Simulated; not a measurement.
# O6Pb2TeMg, a composed functional: a self-consistent calculation at fixed positions

Program: an electronic-structure code (development build), plane waves with its own PAW datasets. The cell is disordered. It was generated, and needn't be a real material.

## Input

Lengths are in Å, energies in eV and positions fractional. Keys for the starting density, mixing and convergence are left out.

```yaml
crystal:
  lattice:
    - [4.991371, -1.098624, 0.519633]
    - [-0.540196, 4.675886, -0.191659]
    - [0.408402, 0.406108, 5.99085]
  atoms:
    - { symbol: O, position: [0.029067, 0.025119, 0.309367] }
    - { symbol: O, position: [0.205955, 0.892973, 0.509822] }
    - { symbol: O, position: [0.11205, 0.324057, 0.084466] }
    - { symbol: O, position: [0.259075, 0.710669, 0.180584] }
    - { symbol: O, position: [0.81373, 0.952571, 0.077619] }
    - { symbol: O, position: [0.185144, 0.246877, 0.63838] }
    - { symbol: Pb, position: [0.684716, 0.284399, 0.327749] }
    - { symbol: Pb, position: [0.566624, 0.722508, 0.611368] }
    - { symbol: Te, position: [0.979298, 0.629357, 0.855327] }
    - { symbol: Mg, position: [0.455809, 0.143097, 0.913338] }
kpoints:
  mp_grid: { grid: [4, 4, 3], shift: [0.5, 0.0, 0.5] }
magnetization:
  spin_polarized: false
scf:
  occupations: { method: fermi_dirac, width: 0.0584 }
  lower_state_search: "off"
hamiltonian:
  pseudopotentials: { kind: paw }
  xc: { exchange: { slater: 0.74, b88: 0.26 }, correlation: lyp }
basis:
  ecutwfc: 420
```

## Result

- Free energy: -35238.4965 eV per cell, -3523.8496 eV per atom (its zero depends on the PAW datasets)
- Energy extrapolated to zero smearing: -35238.4693 eV per cell
- Valence electrons: 90
- k-points at the start of the run: 24
- Spin: not polarised

Electrons near each atom are the smooth valence density's integral over a sphere (radii in Å: O 0.95, Pb 1.40, Te 1.40, Mg 1.40). The spheres may overlap, only waves up to 11 Å⁻¹ are summed, and the values aren't ionic charges.

| Atom | Electrons |
|---|---|
| O 1 | 5.35 |
| O 2 | 5.42 |
| O 3 | 5.43 |
| O 4 | 5.34 |
| O 5 | 5.44 |
| O 6 | 5.40 |
| Pb 7 | 12.03 |
| Pb 8 | 12.14 |
| Te 9 | 14.05 |
| Mg 10 | 8.98 |

Long-wave Fourier components of the smooth valence density, as its integral over the cell times exp(-iG·r), in electrons:

| h k l | d, Å | Re | Im |
|---|---|---|---|
| 0 0 1 | 5.932 | 2.50 | 1.48 |
| 1 0 0 | 4.785 | 5.08 | -1.58 |
| 0 1 0 | 4.439 | 3.48 | 1.66 |
| 1 0 1 | 4.073 | 13.5 | -3.39 |
| 1 -1 0 | 3.986 | -4.73 | -6.70 |
| 0 1 1 | 3.686 | -12.9 | -9.69 |
| 1 0 -1 | 3.452 | 4.37 | 2.41 |
| 0 1 -1 | 3.435 | 7.87 | 3.64 |
| 1 -1 1 | 3.428 | -2.25 | 0.60 |
| 1 -1 -1 | 3.201 | -12.6 | -6.52 |
| 0 0 2 | 2.966 | 0.28 | 1.51 |
| 1 1 0 | 2.818 | -3.17 | 1.89 |
| 1 0 2 | 2.735 | -12.0 | 0.29 |
| 1 1 1 | 2.702 | -12.7 | -5.60 |

This state isn't known to be the ground state.
